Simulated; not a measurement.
# Ru4As4, PBE with spin-orbit coupling: a self-consistent calculation at fixed positions

Program: an electronic-structure code (development build), plane waves with its own PAW datasets. The cell is a known structure type with other elements put in, then strained and with its atoms displaced. It was generated, and needn't be a real material.

## Input

Lengths are in Å, energies in eV and positions fractional. Keys for the starting density, mixing and convergence are left out.

```yaml
crystal:
  lattice:
    - [5.730752, 0.093574, -0.016361]
    - [0.059608, 3.60672, -0.009875]
    - [-0.017468, -0.01655, 6.128487]
  atoms:
    - { symbol: Ru, position: [0.05313, 0.248178, 0.198737] }
    - { symbol: Ru, position: [0.444934, 0.742125, 0.707465] }
    - { symbol: Ru, position: [0.568817, 0.228577, 0.306292] }
    - { symbol: Ru, position: [0.96026, 0.717828, 0.759708] }
    - { symbol: As, position: [0.181773, 0.228051, 0.591944] }
    - { symbol: As, position: [0.296887, 0.759506, 0.068151] }
    - { symbol: As, position: [0.713335, 0.235833, 0.911745] }
    - { symbol: As, position: [0.798901, 0.766725, 0.40749] }
kpoints:
  mp_grid: { grid: [3, 5, 3], shift: [0.0, 0.0, 0.5] }
magnetization:
  noncollinear: true
  spin_orbit: true
scf:
  occupations: { method: methfessel_paxton, width: 0.0107 }
hamiltonian:
  pseudopotentials: { kind: paw_fr }
  xc: pbe
basis:
  ecutwfc: 420
```

## Result

- Free energy: -42946.3262 eV per cell, -5368.2908 eV per atom (its zero depends on the PAW datasets)
- Energy extrapolated to zero smearing: -42946.3262 eV per cell
- Valence electrons: 124
- k-points at the start of the run: 23
- Spin: spinor wavefunctions, with every site's spin moment under 0.01 μB

Electrons near each atom are the smooth valence density's integral over a sphere (radii in Å: Ru 1.40, As 1.40). The spheres may overlap, only waves up to 11 Å⁻¹ are summed, and the values aren't ionic charges.

| Atom | Electrons |
|---|---|
| Ru 1 | 15.34 |
| Ru 2 | 15.35 |
| Ru 3 | 15.39 |
| Ru 4 | 15.55 |
| As 5 | 14.54 |
| As 6 | 14.42 |
| As 7 | 14.30 |
| As 8 | 14.73 |

Long-wave Fourier components of the smooth valence density, as its integral over the cell times exp(-iG·r), in electrons:

| h k l | d, Å | Re | Im |
|---|---|---|---|
| 0 0 1 | 6.128 | -2.13 | 2.52 |
| 1 0 0 | 5.728 | 3.54 | 0.79 |
| 1 0 -1 | 4.197 | -4.78 | -3.65 |
| 1 0 1 | 4.173 | 1.86 | -1.78 |
| 0 1 0 | 3.605 | 3.22 | -0.06 |
| 0 1 -1 | 3.115 | 16.2 | 2.32 |
| 0 1 1 | 3.100 | -18.5 | -4.63 |
| 1 1 0 | 3.097 | 0.54 | -1.88 |
| 0 0 2 | 3.064 | -14.3 | -1.89 |
| 1 -1 0 | 3.007 | -4.60 | 2.32 |
| 2 0 0 | 2.864 | -2.65 | -3.14 |
| 1 1 -1 | 2.773 | 24.9 | -3.48 |
| 1 1 1 | 2.756 | 28.5 | -1.29 |
| 1 0 -2 | 2.708 | 34.7 | 4.02 |

This state isn't known to be the ground state.
